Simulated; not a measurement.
# BaDyP2O8, PBE: a self-consistent calculation at fixed positions

Program: an electronic-structure code (development build), plane waves with its own PAW datasets. The cell is a known structure type with other elements put in, then strained and with its atoms displaced. It was generated, and needn't be a real material.

## Input

Lengths are in Å, energies in eV and positions fractional. Keys for the starting density, mixing and convergence are left out.

```yaml
crystal:
  lattice:
    - [4.084954, 2.650508, 0.025785]
    - [4.035271, -2.573183, 0.016384]
    - [0.603842, -0.007749, -7.611131]
  atoms:
    - { symbol: Ba, position: [0.000913, 0.978381, 0.006047] }
    - { symbol: Dy, position: [0.0028, 0.016478, 0.502705] }
    - { symbol: P, position: [0.615803, 0.649489, 0.702969] }
    - { symbol: P, position: [0.370819, 0.369541, 0.299694] }
    - { symbol: O, position: [0.288638, 0.768806, 0.691691] }
    - { symbol: O, position: [0.233454, 0.703921, 0.311591] }
    - { symbol: O, position: [0.717932, 0.245821, 0.317054] }
    - { symbol: O, position: [0.784526, 0.310079, 0.682676] }
    - { symbol: O, position: [0.763289, 0.761474, 0.548155] }
    - { symbol: O, position: [0.269969, 0.232759, 0.438858] }
    - { symbol: O, position: [0.674932, 0.697206, 0.89282] }
    - { symbol: O, position: [0.316274, 0.297015, 0.115581] }
kpoints:
  mp_grid: { grid: [4, 4, 3], shift: [0.5, 0.5, 0.0] }
magnetization:
  spin_polarized: false
scf:
  occupations: { method: fermi_dirac }
  lower_state_search: "off"
hamiltonian:
  pseudopotentials: { kind: paw }
  xc: pbe
basis:
  ecutwfc: 420
```

## Result

- Free energy: -22609.8259 eV per cell, -1884.1522 eV per atom (its zero depends on the PAW datasets)
- Energy extrapolated to zero smearing: -22609.5064 eV per cell
- Valence electrons: 88
- k-points at the start of the run: 24
- Spin: not polarised

Electrons near each atom are the smooth valence density's integral over a sphere (radii in Å: Ba 1.40, Dy 1.40, P 1.39, O 0.95). The spheres may overlap, only waves up to 11 Å⁻¹ are summed, and the values aren't ionic charges.

| Atom | Electrons |
|---|---|
| Ba 1 | 7.35 |
| Dy 2 | 19.01 |
| P 3 | 10.51 |
| P 4 | 11.14 |
| O 5 | 6.06 |
| O 6 | 6.05 |
| O 7 | 5.97 |
| O 8 | 6.04 |
| O 9 | 5.96 |
| O 10 | 6.17 |
| O 11 | 5.85 |
| O 12 | 5.86 |

Long-wave Fourier components of the smooth valence density, as its integral over the cell times exp(-iG·r), in electrons:

| h k l | d, Å | Re | Im |
|---|---|---|---|
| 0 0 1 | 7.614 | -23.5 | -0.66 |
| 1 0 0 | 4.428 | 11.9 | -0.65 |
| 0 1 0 | 4.351 | 12.5 | -0.56 |
| 1 1 0 | 4.048 | 20.7 | -2.13 |
| 1 0 1 | 3.892 | -24.4 | 0.33 |
| 0 1 1 | 3.849 | -24.6 | 2.70 |
| 0 0 2 | 3.807 | 11.1 | -0.08 |
| 1 0 -1 | 3.767 | 0.83 | -0.72 |
| 0 1 -1 | 3.710 | 2.44 | 2.27 |
| 1 1 1 | 3.689 | 2.83 | 1.86 |
| 1 1 -1 | 3.470 | -27.4 | 1.42 |
| 1 0 2 | 2.942 | 16.1 | -0.53 |
| 0 1 2 | 2.928 | 17.4 | -1.38 |
| 1 1 2 | 2.882 | -3.81 | -0.20 |

This state isn't known to be the ground state.
